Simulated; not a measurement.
# K2N6, r2SCAN: a self-consistent calculation at fixed positions

Program: an electronic-structure code (development build), plane waves with its own PAW datasets. The cell is disordered. It was generated, and needn't be a real material.

## Input

Lengths are in Å, energies in eV and positions fractional. Keys for the starting density, mixing and convergence are left out.

```yaml
crystal:
  lattice:
    - [5.352845, -0.456411, -0.660921]
    - [-1.040987, 4.6663, -1.1575]
    - [-1.184225, 3.396196, 4.703657]
  atoms:
    - { symbol: K, position: [0.395477, 0.236546, 0.386138] }
    - { symbol: K, position: [0.786237, 0.476863, 0.927497] }
    - { symbol: "N", position: [0.932972, 0.285393, 0.462325] }
    - { symbol: "N", position: [0.561268, 0.921227, 0.905504] }
    - { symbol: "N", position: [0.174652, 0.646106, 0.448619] }
    - { symbol: "N", position: [0.938038, 0.904901, 0.16717] }
    - { symbol: "N", position: [0.972733, 0.080977, 0.82122] }
    - { symbol: "N", position: [0.269594, 0.833246, 0.041893] }
kpoints:
  mp_grid: { grid: [4, 4, 4], shift: [0.0, 0.5, 0.5] }
magnetization:
  spin_polarized: false
scf:
  occupations: { method: methfessel_paxton, width: 0.0562 }
  lower_state_search: "off"
hamiltonian:
  pseudopotentials: { kind: paw }
  xc: r2scan
basis:
  ecutwfc: 500
```

## Result

- Free energy: -5374.8445 eV per cell, -671.8556 eV per atom (its zero depends on the PAW datasets)
- Energy extrapolated to zero smearing: -5374.8443 eV per cell
- Valence electrons: 48
- k-points at the start of the run: 32
- Spin: not polarised

Electrons near each atom are the smooth valence density's integral over a sphere (radii in Å: K 1.40, N 1.02). The spheres may overlap, only waves up to 11 Å⁻¹ are summed, and the values aren't ionic charges.

| Atom | Electrons |
|---|---|
| K 1 | 7.87 |
| K 2 | 7.90 |
| N 3 | 4.31 |
| N 4 | 4.30 |
| N 5 | 4.27 |
| N 6 | 4.28 |
| N 7 | 4.30 |
| N 8 | 4.26 |

Long-wave Fourier components of the smooth valence density, as the integral over the cell of the density times exp(-iG·r), in electrons:

| h k l | d, Å | Re | Im |
|---|---|---|---|
| 0 0 1 | 5.226 | 4.52 | -2.45 |
| 1 0 0 | 5.032 | 5.63 | 0.21 |
| 0 1 0 | 4.463 | 3.29 | -2.52 |
| 1 0 -1 | 4.242 | 7.03 | 7.97 |
| 0 1 1 | 4.170 | 4.78 | 9.55 |
| 1 -1 -1 | 3.963 | 3.86 | -0.71 |
| 1 -1 0 | 3.605 | -4.17 | -3.64 |
| 1 0 1 | 3.217 | -6.31 | 8.11 |
| 1 1 0 | 3.124 | 2.49 | -2.37 |
| 0 1 -1 | 2.934 | 4.16 | 8.10 |
| 1 -1 -2 | 2.844 | -12.1 | 0.75 |
| 1 1 1 | 2.770 | 9.10 | -7.59 |
| 0 1 2 | 2.692 | 2.19 | -1.97 |
| 1 0 -2 | 2.627 | 0.83 | 1.48 |

This state isn't known to be the ground state.
